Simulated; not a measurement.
# H2O4In2, PBE: a self-consistent calculation at fixed positions

Program: an electronic-structure code (development build), plane waves with its own PAW datasets. The cell matches entry 1527723 of the Crystallography Open Database, at 1.023 times its volume per atom.

## Input

Lengths are in Å, energies in eV and positions fractional. Keys for the starting density, mixing and convergence are left out.

```yaml
crystal:
  lattice:
    - [5.300274, 0.0, 0.0]
    - [0.0, 4.594914, 0.0]
    - [0.0, 0.0, 3.295037]
  atoms:
    - { symbol: H, position: [0.52, 0.213, 0.0] }
    - { symbol: H, position: [0.02, 0.787, 0.5] }
    - { symbol: O, position: [0.636, 0.018, 0.0] }
    - { symbol: O, position: [0.136, 0.982, 0.5] }
    - { symbol: O, position: [0.362, 0.478, 0.0] }
    - { symbol: O, position: [0.862, 0.522, 0.5] }
    - { symbol: In, position: [0.0, 0.26438, 0.0] }
    - { symbol: In, position: [0.5, 0.73562, 0.5] }
kpoints:
  mp_grid: { grid: [4, 4, 6], shift: [0.5, 0.5, 0.0] }
magnetization:
  spin_polarized: false
scf:
  occupations: { method: fermi_dirac }
  lower_state_search: "off"
hamiltonian:
  pseudopotentials: { kind: paw }
  xc: pbe
basis:
  ecutwfc: 420
```

## Result

- Free energy: -13498.1790 eV per cell, -1687.2724 eV per atom (its zero depends on the PAW datasets)
- Energy extrapolated to zero smearing: -13498.1790 eV per cell
- Valence electrons: 52
- k-points at the start of the run: 16
- Spin: not polarised

Electrons near each atom are the smooth valence density's integral over a sphere (radii in Å: H 0.66, O 0.95, In 1.40). The spheres may overlap, only waves up to 11 Å⁻¹ are summed, and the values aren't ionic charges.

| Atom | Electrons |
|---|---|
| H 1 | 0.85 |
| H 2 | 0.85 |
| O 3 | 5.80 |
| O 4 | 5.80 |
| O 5 | 5.71 |
| O 6 | 5.71 |
| In 7 | 11.60 |
| In 8 | 11.60 |

Long-wave Fourier components of the smooth valence density, as its integral over the cell times exp(-iG·r), in electrons:

| h k l | d, Å | Re | Im |
|---|---|---|---|
| 0 1 0 | 4.595 | -1.49 | 0.00 |
| 1 1 0 | 3.472 | -0.03 | -14.0 |
| 1 -1 0 | 3.472 | 0.03 | 14.0 |
| 1 0 1 | 2.798 | 1.97 | 0.00 |
| 1 0 -1 | 2.798 | 1.97 | 0.00 |
| 0 1 1 | 2.678 | 0.00 | -16.5 |
| 0 1 -1 | 2.678 | 0.00 | -16.5 |
| 2 0 0 | 2.650 | 11.9 | -0.24 |
| 1 1 1 | 2.390 | -1.37 | 11.3 |
| 1 1 -1 | 2.390 | -1.37 | 11.3 |
| 1 -1 1 | 2.390 | -1.37 | 11.3 |
| 1 -1 -1 | 2.390 | -1.37 | 11.3 |
| 0 2 0 | 2.297 | 1.88 | 0.00 |
| 2 1 0 | 2.296 | -0.70 | -14.2 |

This state isn't known to be the ground state.
